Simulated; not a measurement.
# AlPt, r2SCAN: a self-consistent calculation at fixed positions

Program: an electronic-structure code (development build), plane waves with its own PAW datasets. The cell is a known structure type with other elements put in, then strained and with its atoms displaced. It was generated, and needn't be a real material.

## Input

Lengths are in Å, energies in eV and positions fractional. Keys for the starting density, mixing and convergence are left out.

```yaml
crystal:
  lattice:
    - [3.04946, 0.018463, -0.018105]
    - [0.018463, 3.049911, -0.010565]
    - [-0.018105, -0.010565, 3.027381]
  atoms:
    - { symbol: Al, position: [0.482869, 0.476353, 0.492594] }
    - { symbol: Pt, position: [0.040486, 0.022306, 0.972289] }
kpoints:
  mp_grid: { grid: [6, 6, 6], shift: [0.0, 0.0, 0.5] }
magnetization:
  spin_polarized: false
scf:
  occupations: { method: fermi_dirac }
  lower_state_search: "off"
hamiltonian:
  pseudopotentials: { kind: paw }
  xc: r2scan
basis:
  ecutwfc: 500
```

## Result

- Free energy: -13079.0146 eV per cell, -6539.5073 eV per atom (its zero depends on the PAW datasets)
- Energy extrapolated to zero smearing: -13079.0000 eV per cell
- Valence electrons: 21
- k-points at the start of the run: 108
- Spin: not polarised

Electrons near each atom are the smooth valence density's integral over a sphere (radii in Å: Al 1.40, Pt 1.40). The spheres may overlap, only waves up to 11 Å⁻¹ are summed, and the values aren't ionic charges.

| Atom | Electrons |
|---|---|
| Al 1 | 2.54 |
| Pt 2 | 17.31 |

Long-wave Fourier components of the smooth valence density, as its integral over the cell times exp(-iG·r), in electrons:

| h k l | d, Å | Re | Im |
|---|---|---|---|
| 0 1 0 | 3.050 | 10.5 | -1.68 |
| 1 0 0 | 3.049 | 10.2 | -2.91 |
| 0 0 1 | 3.027 | 10.3 | 1.90 |
| 1 1 0 | 2.169 | 6.62 | -2.81 |
| 1 0 -1 | 2.161 | 6.48 | -3.00 |
| 0 1 -1 | 2.156 | 6.75 | -2.23 |
| 1 -1 0 | 2.143 | 6.99 | -0.81 |
| 0 1 1 | 2.141 | 7.02 | 0.22 |
| 1 0 1 | 2.136 | 6.96 | -0.58 |
| 1 1 -1 | 1.774 | 4.41 | -2.69 |
| 1 1 1 | 1.752 | 4.95 | -1.02 |
| 1 -1 -1 | 1.752 | 4.87 | -1.41 |
| 1 -1 1 | 1.746 | 5.03 | 0.29 |
| 0 2 0 | 1.525 | 3.22 | -0.99 |

This state isn't known to be the ground state.
